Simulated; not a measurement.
# Nd2Ni2Mg10, a composed functional: a self-consistent calculation at fixed positions

Program: an electronic-structure code (development build), plane waves with its own PAW datasets. The cell is strained, with displaced atoms. It was generated, and needn't be a real material.

## Input

Lengths are in Å, energies in eV and positions fractional. Keys for the starting density, mixing and convergence are left out.

```yaml
crystal:
  lattice:
    - [4.517643, -0.024624, -0.018805]
    - [2.286256, -5.079332, 0.01106]
    - [0.057867, 0.056514, -13.747706]
  atoms:
    - { symbol: Nd, position: [0.610119, 0.785089, 0.746364] }
    - { symbol: Nd, position: [0.419186, 0.233825, 0.262194] }
    - { symbol: Ni, position: [0.384276, 0.401341, 0.772173] }
    - { symbol: Ni, position: [0.619973, 0.704024, 0.274109] }
    - { symbol: Mg, position: [0.987367, 0.142782, 0.855348] }
    - { symbol: Mg, position: [0.131096, 0.824749, 0.351687] }
    - { symbol: Mg, position: [0.125565, 0.787946, 0.145638] }
    - { symbol: Mg, position: [0.984929, 0.141545, 0.639914] }
    - { symbol: Mg, position: [0.137919, 0.605034, 0.937874] }
    - { symbol: Mg, position: [0.840406, 0.415634, 0.439176] }
    - { symbol: Mg, position: [0.759273, 0.46074, 0.082017] }
    - { symbol: Mg, position: [0.159507, 0.642857, 0.58326] }
    - { symbol: Mg, position: [0.475184, 0.020684, 0.004347] }
    - { symbol: Mg, position: [0.4682, 0.03971, 0.489117] }
kpoints:
  mp_grid: { grid: [5, 4, 2], shift: [0.0, 0.0, 0.5] }
magnetization:
  spin_polarized: false
scf:
  occupations: { method: fermi_dirac }
  lower_state_search: standard
hamiltonian:
  pseudopotentials: { kind: paw }
  xc: { exchange: r2scan, correlation: pbe }
basis:
  ecutwfc: 500
```

## Result

- Free energy: -45635.2206 eV per cell, -3259.6586 eV per atom (its zero depends on the PAW datasets)
- Energy extrapolated to zero smearing: -45634.8048 eV per cell
- Valence electrons: 164
- k-points at the start of the run: 20
- Spin: not polarised

Electrons near each atom are the smooth valence density's integral over a sphere (radii in Å: Nd 1.40, Ni 1.38, Mg 1.40). The spheres may overlap, only waves up to 11 Å⁻¹ are summed, and the values aren't ionic charges.

| Atom | Electrons |
|---|---|
| Nd 1 | 11.55 |
| Nd 2 | 11.54 |
| Ni 3 | 17.41 |
| Ni 4 | 17.57 |
| Mg 5 | 8.93 |
| Mg 6 | 9.11 |
| Mg 7 | 8.96 |
| Mg 8 | 8.96 |
| Mg 9 | 8.95 |
| Mg 10 | 8.91 |
| Mg 11 | 8.87 |
| Mg 12 | 8.92 |
| Mg 13 | 8.83 |
| Mg 14 | 8.89 |

Long-wave Fourier components of the smooth valence density, as its integral over the cell times exp(-iG·r), in electrons:

| h k l | d, Å | Re | Im |
|---|---|---|---|
| 0 0 1 | 13.747 | -1.62 | -1.08 |
| 0 0 2 | 6.873 | -24.4 | 8.59 |
| 0 1 0 | 5.067 | -8.95 | 11.0 |
| 0 1 -1 | 4.767 | -23.9 | 2.64 |
| 0 1 1 | 4.741 | 15.4 | -3.03 |
| 0 0 3 | 4.582 | 3.44 | -1.43 |
| 1 1 0 | 4.143 | -2.52 | -2.27 |
| 1 0 0 | 4.109 | -11.8 | -9.59 |
| 0 1 -2 | 4.095 | 5.53 | -6.37 |
| 0 1 2 | 4.062 | 13.1 | -7.93 |
| 1 1 1 | 3.971 | -15.1 | 12.4 |
| 1 1 -1 | 3.962 | 16.0 | -0.76 |
| 1 0 1 | 3.949 | 10.6 | 5.58 |
| 1 0 -1 | 3.925 | -14.1 | -8.79 |

This state isn't known to be the ground state.
